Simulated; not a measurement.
# Hf2Pt, r2SCAN: a self-consistent calculation at fixed positions

Program: an electronic-structure code (development build), plane waves with its own PAW datasets. The cell is a known structure type with other elements put in, at an estimated volume. It was generated, and needn't be a real material.

## Input

Lengths are in Å, energies in eV and positions fractional. Keys for the starting density, mixing and convergence are left out.

```yaml
crystal:
  lattice:
    - [0.0, 3.261189, 0.0]
    - [3.261189, 0.0, 0.0]
    - [1.630594, 1.630594, -5.727685]
  atoms:
    - { symbol: Hf, position: [0.34, 0.34, 0.32] }
    - { symbol: Hf, position: [0.66, 0.66, 0.68] }
    - { symbol: Pt, position: [0.0, 0.0, 0.0] }
kpoints:
  mp_grid: { grid: [6, 6, 3], shift: [0.5, 0.5, 0.5] }
magnetization:
  spin_polarized: false
scf:
  occupations: { method: cold, width: 0.0198 }
  lower_state_search: "off"
hamiltonian:
  pseudopotentials: { kind: paw }
  xc: r2scan
basis:
  ecutwfc: 500
```

## Result

- Free energy: -44005.1365 eV per cell, -14668.3788 eV per atom (its zero depends on the PAW datasets)
- Energy extrapolated to zero smearing: -44005.1363 eV per cell
- Valence electrons: 70
- k-points at the start of the run: 33
- Spin: not polarised

Electrons near each atom are the smooth valence density's integral over a sphere (radii in Å: Hf 1.40, Pt 1.40). The spheres may overlap, only waves up to 11 Å⁻¹ are summed, and the values aren't ionic charges.

| Atom | Electrons |
|---|---|
| Hf 1 | 23.93 |
| Hf 2 | 23.93 |
| Pt 3 | 17.04 |

Long-wave Fourier components of the smooth valence density, as the integral over the cell of the density times exp(-iG·r), in electrons:

| h k l | d, Å | Re | Im |
|---|---|---|---|
| 0 0 1 | 5.728 | -4.01 | 0.00 |
| 0 1 0 | 3.137 | -7.74 | 0.00 |
| 0 1 1 | 3.137 | -7.75 | 0.00 |
| 1 0 0 | 3.137 | -7.74 | 0.00 |
| 1 0 1 | 3.137 | -7.75 | 0.00 |
| 0 0 2 | 2.864 | -10.9 | 0.00 |
| 0 1 2 | 2.480 | 38.6 | 0.00 |
| 0 1 -1 | 2.480 | 38.6 | 0.00 |
| 1 0 -1 | 2.480 | 38.6 | 0.00 |
| 1 0 2 | 2.480 | 38.6 | 0.00 |
| 1 1 1 | 2.306 | 36.1 | 0.00 |
| 1 -1 0 | 2.306 | 36.1 | 0.00 |
| 1 -1 -1 | 2.139 | -3.95 | 0.00 |
| 1 1 0 | 2.139 | -3.95 | 0.00 |

This state isn't known to be the ground state.
